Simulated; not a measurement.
# OH2, PBE0: a self-consistent calculation at fixed positions

Program: an electronic-structure code (development build), plane waves with its own PAW datasets. The system is an isolated atom, molecule or cluster in a periodic box.

## Input

Lengths are in Å, energies in eV and positions fractional. Keys for the starting density, mixing and convergence are left out.

```yaml
crystal:
  lattice:
    - [7.661737, 0.0, 0.0]
    - [0.0, 8.089576, 0.0]
    - [0.0, 0.0, 8.705756]
  atoms:
    - { symbol: O, position: [0.494095583, 0.553017576, 0.4789993] }
    - { symbol: H, position: [0.528057632, 0.446982424, 0.415345724] }
    - { symbol: H, position: [0.471942368, 0.512336736, 0.584654276] }
kpoints:
  mp_grid: { grid: [1, 1, 1], shift: [0, 0, 0] }
magnetization:
  spin_polarized: false
scf:
  occupations: { method: fermi_dirac, width: 0.0833 }
hamiltonian:
  pseudopotentials: { kind: paw }
  xc: pbe0
basis:
  ecutwfc: 420
```

## Result

- Free energy: -598.9652 eV per cell, -199.6551 eV per atom (its zero depends on the PAW datasets)
- Valence electrons: 8
- k-points at the start of the run: 1
- Spin: not polarised

Electrons near each atom are the smooth valence density's integral over a sphere (radii in Å: O 0.95, H 0.66). The spheres may overlap, only waves up to 11 Å⁻¹ are summed, and the values aren't ionic charges.

| Atom | Electrons |
|---|---|
| O 1 | 5.87 |
| H 2 | 0.85 |
| H 3 | 0.99 |

Long-wave Fourier components of the smooth valence density, as its integral over the cell times exp(-iG·r), in electrons:

| h k l | d, Å | Re | Im |
|---|---|---|---|
| 0 0 1 | 8.706 | -7.42 | -0.83 |
| 0 1 0 | 8.090 | -7.19 | 1.89 |
| 1 0 0 | 7.662 | -7.46 | -0.23 |
| 0 1 1 | 5.926 | 6.83 | -1.07 |
| 0 1 -1 | 5.926 | 6.53 | -2.54 |
| 1 0 1 | 5.752 | 6.98 | 1.00 |
| 1 0 -1 | 5.752 | 6.90 | -0.56 |
| 1 1 0 | 5.563 | 6.82 | -1.56 |
| 1 -1 0 | 5.563 | 6.63 | 1.99 |
| 1 1 1 | 4.688 | -6.53 | 0.79 |
| 1 1 -1 | 4.688 | -6.15 | 2.20 |
| 1 -1 1 | 4.688 | -6.07 | -2.56 |
| 1 -1 -1 | 4.688 | -6.27 | -1.23 |
| 0 0 2 | 4.353 | 5.97 | 1.44 |

This state isn't known to be the ground state.
